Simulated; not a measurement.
# Ca2H2Cl2, r2SCAN: a self-consistent calculation at fixed positions

Program: an electronic-structure code (development build), plane waves with its own PAW datasets. The cell is disordered. It was generated, and needn't be a real material.

## Input

Lengths are in Å, energies in eV and positions fractional. Keys for the starting density, mixing and convergence are left out.

```yaml
crystal:
  lattice:
    - [4.747899, 0.645939, 1.457523]
    - [0.209485, 5.510645, -0.751858]
    - [-0.403167, -0.532453, 4.161002]
  atoms:
    - { symbol: Ca, position: [0.200448, 0.447307, 0.765257] }
    - { symbol: Ca, position: [0.702418, 0.193238, 0.091549] }
    - { symbol: H, position: [0.541086, 0.798836, 0.962725] }
    - { symbol: H, position: [0.864426, 0.835424, 0.595087] }
    - { symbol: Cl, position: [0.170726, 0.928313, 0.241926] }
    - { symbol: Cl, position: [0.511546, 0.784991, 0.507327] }
kpoints:
  mp_grid: { grid: [4, 4, 5], shift: [0.0, 0.0, 0.5] }
magnetization:
  spin_polarized: false
scf:
  occupations: { method: gaussian, width: 0.0198 }
  lower_state_search: "off"
hamiltonian:
  pseudopotentials: { kind: paw }
  xc: r2scan
basis:
  ecutwfc: 500
```

## Result

- Free energy: -5840.9876 eV per cell, -973.4979 eV per atom (its zero depends on the PAW datasets)
- Energy extrapolated to zero smearing: -5840.9868 eV per cell
- Valence electrons: 36
- k-points at the start of the run: 42
- Spin: not polarised

Electrons near each atom are the smooth valence density's integral over a sphere (radii in Å: Ca 1.40, H 0.66, Cl 1.28). The spheres may overlap, only waves up to 11 Å⁻¹ are summed, and the values aren't ionic charges.

| Atom | Electrons |
|---|---|
| Ca 1 | 8.38 |
| Ca 2 | 8.42 |
| H 3 | 0.55 |
| H 4 | 0.57 |
| Cl 5 | 6.30 |
| Cl 6 | 6.29 |

Long-wave Fourier components of the smooth valence density, as its integral over the cell times exp(-iG·r), in electrons:

| h k l | d, Å | Re | Im |
|---|---|---|---|
| 0 1 0 | 5.283 | 2.35 | -0.28 |
| 1 0 0 | 4.845 | -2.93 | -3.34 |
| 0 0 1 | 3.965 | 1.98 | -0.72 |
| 1 1 0 | 3.943 | 3.22 | 2.45 |
| 0 1 -1 | 3.737 | 0.55 | 1.63 |
| 1 0 1 | 3.470 | 6.76 | 4.43 |
| 1 -1 0 | 3.288 | -5.42 | 6.76 |
| 1 -1 1 | 3.084 | -14.0 | 1.10 |
| 1 1 -1 | 2.849 | 8.62 | 13.4 |
| 0 1 1 | 2.803 | 0.24 | -15.8 |
| 1 0 -1 | 2.781 | -3.44 | 2.25 |
| 1 1 1 | 2.746 | -0.36 | -3.02 |
| 0 2 0 | 2.641 | -1.34 | 4.10 |
| 0 2 -1 | 2.571 | 2.70 | -7.23 |

This state isn't known to be the ground state.
